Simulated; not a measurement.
# Mo4Sr8Sn, a composed functional: a self-consistent calculation at fixed positions

Program: an electronic-structure code (development build), plane waves with its own PAW datasets. The cell is a known structure type with other elements put in, at an estimated volume. It was generated, and needn't be a real material.

## Input

Lengths are in Å, energies in eV and positions fractional. Keys for the starting density, mixing and convergence are left out.

```yaml
crystal:
  lattice:
    - [0.0, 5.50466728, 5.50466728]
    - [5.50466728, 0.0, 5.50466728]
    - [5.50466728, 5.50466728, 0.0]
  atoms:
    - { symbol: Mo, position: [0.3974, 0.3974, 0.3974] }
    - { symbol: Mo, position: [0.8078, 0.3974, 0.3974] }
    - { symbol: Mo, position: [0.3974, 0.3974, 0.8078] }
    - { symbol: Mo, position: [0.3974, 0.8078, 0.3974] }
    - { symbol: Sr, position: [0.6343, 0.6343, 0.6343] }
    - { symbol: Sr, position: [0.0971, 0.6343, 0.6343] }
    - { symbol: Sr, position: [0.6343, 0.6343, 0.0971] }
    - { symbol: Sr, position: [0.6343, 0.0971, 0.6343] }
    - { symbol: Sr, position: [0.135, 0.135, 0.135] }
    - { symbol: Sr, position: [0.595, 0.135, 0.135] }
    - { symbol: Sr, position: [0.135, 0.135, 0.595] }
    - { symbol: Sr, position: [0.135, 0.595, 0.135] }
    - { symbol: Sn, position: [0.0, 0.0, 0.0] }
kpoints:
  mp_grid: { grid: [3, 3, 3], shift: [0.0, 0.0, 0.0] }
magnetization:
  spin_polarized: false
scf:
  occupations: { method: fermi_dirac }
  lower_state_search: "off"
hamiltonian:
  pseudopotentials: { kind: paw }
  xc: { exchange: r2scan, correlation: pbesol }
basis:
  ecutwfc: 500
```

## Result

- Free energy: -54415.2085 eV per cell, -4185.7853 eV per atom (its zero depends on the PAW datasets)
- Energy extrapolated to zero smearing: -54414.8493 eV per cell
- Valence electrons: 150
- k-points at the start of the run: 4
- Spin: not polarised

Electrons near each atom are the smooth valence density's integral over a sphere (radii in Å: Mo 1.40, Sr 1.40, Sn 1.40). The spheres may overlap, only waves up to 11 Å⁻¹ are summed, and the values aren't ionic charges.

| Atom | Electrons |
|---|---|
| Mo 1 | 12.89 |
| Mo 2 | 12.89 |
| Mo 3 | 12.89 |
| Mo 4 | 12.89 |
| Sr 5 | 8.46 |
| Sr 6 | 8.46 |
| Sr 7 | 8.46 |
| Sr 8 | 8.46 |
| Sr 9 | 8.41 |
| Sr 10 | 8.41 |
| Sr 11 | 8.41 |
| Sr 12 | 8.41 |
| Sn 13 | 12.75 |

Long-wave Fourier components of the smooth valence density, as its integral over the cell times exp(-iG·r), in electrons:

| h k l | d, Å | Re | Im |
|---|---|---|---|
| 0 0 1 | 6.356 | -12.8 | -10.8 |
| 0 1 0 | 6.356 | -12.8 | -10.8 |
| 1 0 0 | 6.356 | -12.8 | -10.8 |
| 1 1 1 | 6.356 | -12.8 | 10.8 |
| 0 1 1 | 5.505 | 17.6 | 0.00 |
| 1 0 1 | 5.505 | 17.6 | 0.00 |
| 1 1 0 | 5.505 | 17.6 | 0.00 |
| 0 1 -1 | 3.892 | 13.6 | 0.00 |
| 1 0 -1 | 3.892 | 13.6 | 0.00 |
| 1 1 2 | 3.892 | 13.6 | 0.00 |
| 1 -1 0 | 3.892 | 13.6 | 0.00 |
| 1 2 1 | 3.892 | 13.6 | 0.00 |
| 2 1 1 | 3.892 | 13.6 | 0.00 |
| 0 1 2 | 3.319 | 16.7 | -11.5 |

This state isn't known to be the ground state.
